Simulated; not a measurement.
# GaHGeCa, a composed functional: a self-consistent calculation at fixed positions

Program: an electronic-structure code (development build), plane waves with its own PAW datasets. The cell is strained, with displaced atoms. It was generated, and needn't be a real material.

## Input

Lengths are in Å, energies in eV and positions fractional. Keys for the starting density, mixing and convergence are left out.

```yaml
crystal:
  lattice:
    - [2.103252, 3.629821, -0.025679]
    - [-2.086144, 3.619944, -0.030868]
    - [0.005999, -0.037749, 4.917432]
  atoms:
    - { symbol: Ga, position: [0.690141, 0.671897, 0.56027] }
    - { symbol: H, position: [0.68008, 0.681082, 0.928039] }
    - { symbol: Ge, position: [0.328523, 0.34306, 0.399587] }
    - { symbol: Ca, position: [0.019253, 0.992734, 0.998769] }
kpoints:
  mp_grid: { grid: [5, 5, 4], shift: [0.0, 0.0, 0.5] }
magnetization:
  spin_polarized: false
scf:
  occupations: { method: fermi_dirac }
  lower_state_search: "off"
hamiltonian:
  pseudopotentials: { kind: paw }
  xc: { exchange: r2scan, correlation: pbe }
basis:
  ecutwfc: 500
```

## Result

- Free energy: -9931.7864 eV per cell, -2482.9466 eV per atom (its zero depends on the PAW datasets)
- Energy extrapolated to zero smearing: -9931.7857 eV per cell
- Valence electrons: 38
- k-points at the start of the run: 50
- Spin: not polarised

Electrons near each atom are the smooth valence density's integral over a sphere (radii in Å: Ga 1.40, H 0.66, Ge 1.40, Ca 1.40). The spheres may overlap, only waves up to 11 Å⁻¹ are summed, and the values aren't ionic charges.

| Atom | Electrons |
|---|---|
| Ga 1 | 12.17 |
| H 2 | 0.67 |
| Ge 3 | 13.10 |
| Ca 4 | 8.36 |

Long-wave Fourier components of the smooth valence density, as its integral over the cell times exp(-iG·r), in electrons:

| h k l | d, Å | Re | Im |
|---|---|---|---|
| 0 0 1 | 4.917 | -11.6 | -2.57 |
| 1 0 0 | 3.635 | -2.81 | -0.29 |
| 1 1 0 | 3.624 | -5.73 | 0.82 |
| 0 1 0 | 3.620 | -4.63 | 0.82 |
| 1 1 -1 | 2.939 | 6.31 | -1.72 |
| 1 0 -1 | 2.931 | 20.2 | -2.41 |
| 0 1 -1 | 2.929 | 21.3 | -1.56 |
| 1 0 1 | 2.915 | 3.47 | 0.33 |
| 0 1 1 | 2.901 | 5.37 | 1.38 |
| 1 1 1 | 2.896 | 21.6 | -0.95 |
| 0 0 2 | 2.458 | 13.5 | 3.07 |
| 2 1 0 | 2.097 | 18.5 | -3.19 |
| 1 -1 0 | 2.095 | 18.8 | -0.77 |
| 1 2 0 | 2.089 | 18.7 | -2.45 |

This state isn't known to be the ground state.
